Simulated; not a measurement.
# Sc2Br6, r2SCAN: a self-consistent calculation at fixed positions

Program: an electronic-structure code (development build), plane waves with its own PAW datasets. The cell is a known structure type with other elements put in, at an estimated volume. It was generated, and needn't be a real material.

## Input

Lengths are in Å, energies in eV and positions fractional. Keys for the starting density, mixing and convergence are left out.

```yaml
crystal:
  lattice:
    - [7.613118, 0.0, 0.0]
    - [-3.806559, 6.593156, 0.0]
    - [0.0, 0.0, 4.371869]
  atoms:
    - { symbol: Sc, position: [0.3333, 0.6667, 0.25] }
    - { symbol: Sc, position: [0.6666, 0.3333, 0.75] }
    - { symbol: Br, position: [0.375, 0.292, 0.25] }
    - { symbol: Br, position: [0.083, 0.375, 0.75] }
    - { symbol: Br, position: [0.708, 0.083, 0.25] }
    - { symbol: Br, position: [0.625, 0.708, 0.75] }
    - { symbol: Br, position: [0.917, 0.625, 0.25] }
    - { symbol: Br, position: [0.292, 0.917, 0.75] }
kpoints:
  mp_grid: { grid: [3, 3, 4], shift: [0.0, 0.0, 0.5] }
magnetization:
  spin_polarized: false
scf:
  occupations: { method: gaussian, width: 0.0167 }
  lower_state_search: "off"
hamiltonian:
  pseudopotentials: { kind: paw }
  xc: r2scan
basis:
  ecutwfc: 500
```

## Result

- Free energy: -21051.2911 eV per cell, -2631.4114 eV per atom (its zero depends on the PAW datasets)
- Energy extrapolated to zero smearing: -21051.2911 eV per cell
- Valence electrons: 64
- k-points at the start of the run: 10
- Spin: not polarised

Electrons near each atom are the smooth valence density's integral over a sphere (radii in Å: Sc 1.40, Br 1.40). The spheres may overlap, only waves up to 11 Å⁻¹ are summed, and the values aren't ionic charges.

| Atom | Electrons |
|---|---|
| Sc 1 | 9.05 |
| Sc 2 | 9.05 |
| Br 3 | 6.08 |
| Br 4 | 6.08 |
| Br 5 | 6.08 |
| Br 6 | 6.08 |
| Br 7 | 6.08 |
| Br 8 | 6.08 |

Long-wave Fourier components of the smooth valence density, as the integral over the cell of the density times exp(-iG·r), in electrons:

| h k l | d, Å | Re | Im |
|---|---|---|---|
| 0 1 0 | 6.593 | -10.4 | 0.00 |
| 1 0 0 | 6.593 | -10.4 | 0.00 |
| 1 -1 0 | 6.593 | -10.4 | 0.00 |
| 1 1 0 | 3.807 | 4.79 | 0.00 |
| 1 -2 0 | 3.807 | 4.79 | 0.00 |
| 2 -1 0 | 3.807 | 4.79 | 0.01 |
| 0 1 1 | 3.644 | 6.33 | 0.00 |
| 0 1 -1 | 3.644 | -6.33 | 0.00 |
| 1 0 1 | 3.644 | -6.33 | 0.00 |
| 1 0 -1 | 3.644 | 6.33 | 0.00 |
| 1 -1 1 | 3.644 | 6.33 | 0.00 |
| 1 -1 -1 | 3.644 | -6.33 | 0.00 |
| 0 2 0 | 3.297 | -8.83 | 0.00 |
| 2 0 0 | 3.297 | -8.82 | 0.00 |

This state isn't known to be the ground state.
